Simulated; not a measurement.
# Hf2V4Sr4Sb2, r2SCAN: a self-consistent calculation at fixed positions

Program: an electronic-structure code (development build), plane waves with its own PAW datasets. The cell is a stack of two films. It was generated, and needn't be a real material.

## Input

Lengths are in Å, energies in eV and positions fractional. Keys for the starting density, mixing and convergence are left out.

```yaml
crystal:
  lattice:
    - [4.779298, 0.316974, -0.211266]
    - [-0.316974, -5.081874, -0.016471]
    - [-0.530152, 0.041331, 12.931243]
  atoms:
    - { symbol: Hf, position: [0.162481, 0.906322, 0.109319] }
    - { symbol: Hf, position: [0.180092, 0.47651, 0.24655] }
    - { symbol: V, position: [0.65618, 0.686915, 0.190722] }
    - { symbol: V, position: [0.589919, 0.201001, 0.211707] }
    - { symbol: V, position: [0.91454, 0.446879, 0.041785] }
    - { symbol: V, position: [0.410166, 0.472472, 0.024558] }
    - { symbol: Sr, position: [0.408685, 0.813345, 0.630408] }
    - { symbol: Sr, position: [0.86381, 0.380664, 0.655776] }
    - { symbol: Sr, position: [0.845729, 0.854198, 0.860651] }
    - { symbol: Sr, position: [0.847117, 0.846435, 0.409746] }
    - { symbol: Sb, position: [0.351901, 0.338497, 0.46454] }
    - { symbol: Sb, position: [0.376588, 0.298793, 0.809914] }
kpoints:
  mp_grid: { grid: [4, 4, 2], shift: [0.0, 0.5, 0.0] }
magnetization:
  spin_polarized: false
scf:
  occupations: { method: fermi_dirac }
  lower_state_search: "off"
hamiltonian:
  pseudopotentials: { kind: paw }
  xc: r2scan
basis:
  ecutwfc: 500
```

## Result

- Free energy: -70351.1489 eV per cell, -5862.5957 eV per atom (its zero depends on the PAW datasets)
- Energy extrapolated to zero smearing: -70350.9601 eV per cell
- Valence electrons: 174
- k-points at the start of the run: 16
- Spin: not polarised

Electrons near each atom are the smooth valence density's integral over a sphere (radii in Å: Hf 1.40, V 1.40, Sr 1.40, Sb 1.40). The spheres may overlap, only waves up to 11 Å⁻¹ are summed, and the values aren't ionic charges.

| Atom | Electrons |
|---|---|
| Hf 1 | 24.12 |
| Hf 2 | 24.17 |
| V 3 | 12.46 |
| V 4 | 12.20 |
| V 5 | 12.31 |
| V 6 | 12.24 |
| Sr 7 | 8.14 |
| Sr 8 | 8.16 |
| Sr 9 | 8.08 |
| Sr 10 | 8.08 |
| Sb 11 | 13.26 |
| Sb 12 | 13.28 |

Long-wave Fourier components of the smooth valence density, as its integral over the cell times exp(-iG·r), in electrons:

| h k l | d, Å | Re | Im |
|---|---|---|---|
| 0 0 1 | 12.894 | 30.0 | -43.5 |
| 0 0 2 | 6.447 | -16.0 | -32.5 |
| 0 1 0 | 5.049 | -29.7 | -5.42 |
| 1 0 0 | 4.737 | -3.23 | -28.9 |
| 0 1 -1 | 4.726 | -11.3 | -3.98 |
| 0 1 1 | 4.678 | 6.83 | 20.0 |
| 1 0 -1 | 4.576 | 23.0 | 3.17 |
| 1 0 1 | 4.328 | -5.20 | -14.3 |
| 0 0 3 | 4.298 | -23.7 | -7.10 |
| 0 1 -2 | 4.004 | -8.65 | 6.97 |
| 1 0 -2 | 3.984 | 12.2 | 6.06 |
| 0 1 2 | 3.947 | 19.8 | 1.21 |
| 1 -1 0 | 3.701 | 16.2 | -6.43 |
| 1 0 2 | 3.670 | -4.23 | -4.12 |

This state isn't known to be the ground state.
